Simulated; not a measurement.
# Ca7S2Tl3, LDA: a self-consistent calculation at fixed positions

Program: an electronic-structure code (development build), plane waves with its own PAW datasets. The cell is a known structure type with other elements put in, then strained and with its atoms displaced. It was generated, and needn't be a real material.

## Input

Lengths are in Å, energies in eV and positions fractional. Keys for the starting density, mixing and convergence are left out.

```yaml
crystal:
  lattice:
    - [4.94871, 0.051038, -0.033462]
    - [2.345405, -12.538667, -0.024865]
    - [0.033325, -0.003206, -4.908324]
  atoms:
    - { symbol: Ca, position: [0.996382, 0.004919, 0.984833] }
    - { symbol: S, position: [0.125003, 0.784347, 0.032659] }
    - { symbol: S, position: [0.956533, 0.213896, 0.99917] }
    - { symbol: Ca, position: [0.454015, 0.191108, 0.982313] }
    - { symbol: Ca, position: [0.557962, 0.797345, 0.948839] }
    - { symbol: Ca, position: [0.167824, 0.598508, 0.967053] }
    - { symbol: Ca, position: [0.837579, 0.405607, 0.006463] }
    - { symbol: Tl, position: [0.278089, 0.422377, 0.504302] }
    - { symbol: Tl, position: [0.687762, 0.580391, 0.49668] }
    - { symbol: Tl, position: [0.49126, 0.985529, 0.492429] }
    - { symbol: Ca, position: [0.146946, 0.802707, 0.501684] }
    - { symbol: Ca, position: [0.936013, 0.194634, 0.475373] }
kpoints:
  mp_grid: { grid: [4, 2, 4], shift: [0.5, 0.0, 0.5] }
magnetization:
  spin_polarized: false
scf:
  occupations: { method: fermi_dirac }
  lower_state_search: "off"
hamiltonian:
  pseudopotentials: { kind: paw }
  xc: lda
basis:
  ecutwfc: 420
```

## Result

- Free energy: -47595.6203 eV per cell, -3966.3017 eV per atom (its zero depends on the PAW datasets)
- Energy extrapolated to zero smearing: -47595.5341 eV per cell
- Valence electrons: 121
- k-points at the start of the run: 16
- Spin: not polarised

Electrons near each atom are the smooth valence density's integral over a sphere (radii in Å: Ca 1.40, S 1.32, Tl 1.40). The spheres may overlap, only waves up to 11 Å⁻¹ are summed, and the values aren't ionic charges.

| Atom | Electrons |
|---|---|
| Ca 1 | 8.55 |
| S 2 | 5.80 |
| S 3 | 5.75 |
| Ca 4 | 8.67 |
| Ca 5 | 8.82 |
| Ca 6 | 8.64 |
| Ca 7 | 8.60 |
| Tl 8 | 11.35 |
| Tl 9 | 11.36 |
| Tl 10 | 11.38 |
| Ca 11 | 8.77 |
| Ca 12 | 8.71 |

Long-wave Fourier components of the smooth valence density, as its integral over the cell times exp(-iG·r), in electrons:

| h k l | d, Å | Re | Im |
|---|---|---|---|
| 0 1 0 | 12.562 | -0.51 | 1.55 |
| 0 2 0 | 6.281 | 2.18 | -0.13 |
| 0 0 1 | 4.908 | 0.97 | 2.82 |
| 1 0 0 | 4.873 | 4.20 | -5.71 |
| 1 1 0 | 4.835 | 3.39 | -6.73 |
| 0 1 1 | 4.574 | 1.76 | -1.89 |
| 0 1 -1 | 4.569 | 6.81 | -1.14 |
| 1 -1 0 | 4.299 | -9.03 | 4.21 |
| 1 2 0 | 4.222 | 1.48 | 1.19 |
| 0 3 0 | 4.187 | -10.9 | 0.03 |
| 0 2 1 | 3.870 | -13.1 | -2.99 |
| 0 2 -1 | 3.865 | -13.6 | -2.50 |
| 1 -2 0 | 3.562 | -11.8 | 3.79 |
| 1 3 0 | 3.490 | -10.4 | 0.37 |

This state isn't known to be the ground state.
